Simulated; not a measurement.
# BErRh3, BLYP +U: a self-consistent calculation at fixed positions

Program: an electronic-structure code (development build), plane waves with its own PAW datasets. The cell is a known structure type with other elements put in, at an estimated volume. It was generated, and needn't be a real material.

## Input

Lengths are in Å, energies in eV and positions fractional. Keys for the starting density, mixing and convergence are left out.

```yaml
crystal:
  lattice:
    - [4.147877, 0.0, 0.0]
    - [0.0, 4.147877, 0.0]
    - [0.0, 0.0, 4.147877]
  symmetry: { detect: false, time_reversal: true }
  atoms:
    - { symbol: B, position: [0.5, 0.5, 0.5] }
    - { symbol: Er, position: [0.0, 0.0, 0.0] }
    - { symbol: Rh, position: [0.0, 0.5, 0.5] }
    - { symbol: Rh, position: [0.5, 0.0, 0.5] }
    - { symbol: Rh, position: [0.5, 0.5, 0.0] }
kpoints:
  mp_grid: { grid: [4, 4, 4], shift: [0.5, 0.5, 0.5] }
magnetization:
  spin_polarized: false
scf:
  occupations: { method: fermi_dirac, width: 0.1325 }
hamiltonian:
  pseudopotentials: { kind: paw }
  xc: blyp
  hubbard:
    projectors: all-electron-ortho-atomic
    sites:
      - { species: Er, l: f, u_eff: 7.12 }
      - { species: Rh, l: d, u_eff: 2.21 }
basis:
  ecutwfc: 420
```

## Result

- Free energy: -31512.5809 eV per cell, -6302.5162 eV per atom (its zero depends on the PAW datasets)
- Energy extrapolated to zero smearing: -31512.4308 eV per cell
- Valence electrons: 76
- k-points at the start of the run: 32
- Spin: not polarised

Electrons near each atom are the smooth valence density's integral over a sphere (radii in Å: B 1.15, Er 1.40, Rh 1.40). The spheres may overlap, only waves up to 11 Å⁻¹ are summed, and the values aren't ionic charges.

| Atom | Electrons |
|---|---|
| B 1 | 3.49 |
| Er 2 | 20.26 |
| Rh 3 | 16.57 |
| Rh 4 | 16.57 |
| Rh 5 | 16.57 |

Eigenvalues of the Hubbard occupation matrices (for one spin):

- Er 2 4f: 0.00 0.97 0.97 0.97 1.00 1.00 1.00
- Rh 3 4d: 0.76 0.76 0.84 0.87 0.95
- Rh 4 4d: 0.76 0.76 0.84 0.87 0.95
- Rh 5 4d: 0.76 0.76 0.84 0.87 0.95

Long-wave Fourier components of the smooth valence density, as its integral over the cell times exp(-iG·r), in electrons:

| h k l | d, Å | Re | Im |
|---|---|---|---|
| 0 0 1 | 4.148 | 2.15 | 0.00 |
| 0 1 0 | 4.148 | 2.15 | 0.00 |
| 1 0 0 | 4.148 | 2.15 | 0.00 |
| 0 1 1 | 2.933 | 5.16 | 0.00 |
| 0 1 -1 | 2.933 | 5.16 | 0.00 |
| 1 0 1 | 2.933 | 5.16 | 0.00 |
| 1 0 -1 | 2.933 | 5.16 | 0.00 |
| 1 1 0 | 2.933 | 5.16 | 0.00 |
| 1 -1 0 | 2.933 | 5.16 | 0.00 |
| 1 1 1 | 2.395 | 37.2 | 0.00 |
| 1 1 -1 | 2.395 | 37.2 | 0.00 |
| 1 -1 1 | 2.395 | 37.2 | 0.00 |
| 1 -1 -1 | 2.395 | 37.2 | 0.00 |
| 0 0 2 | 2.074 | 32.6 | 0.00 |

This state isn't known to be the ground state.
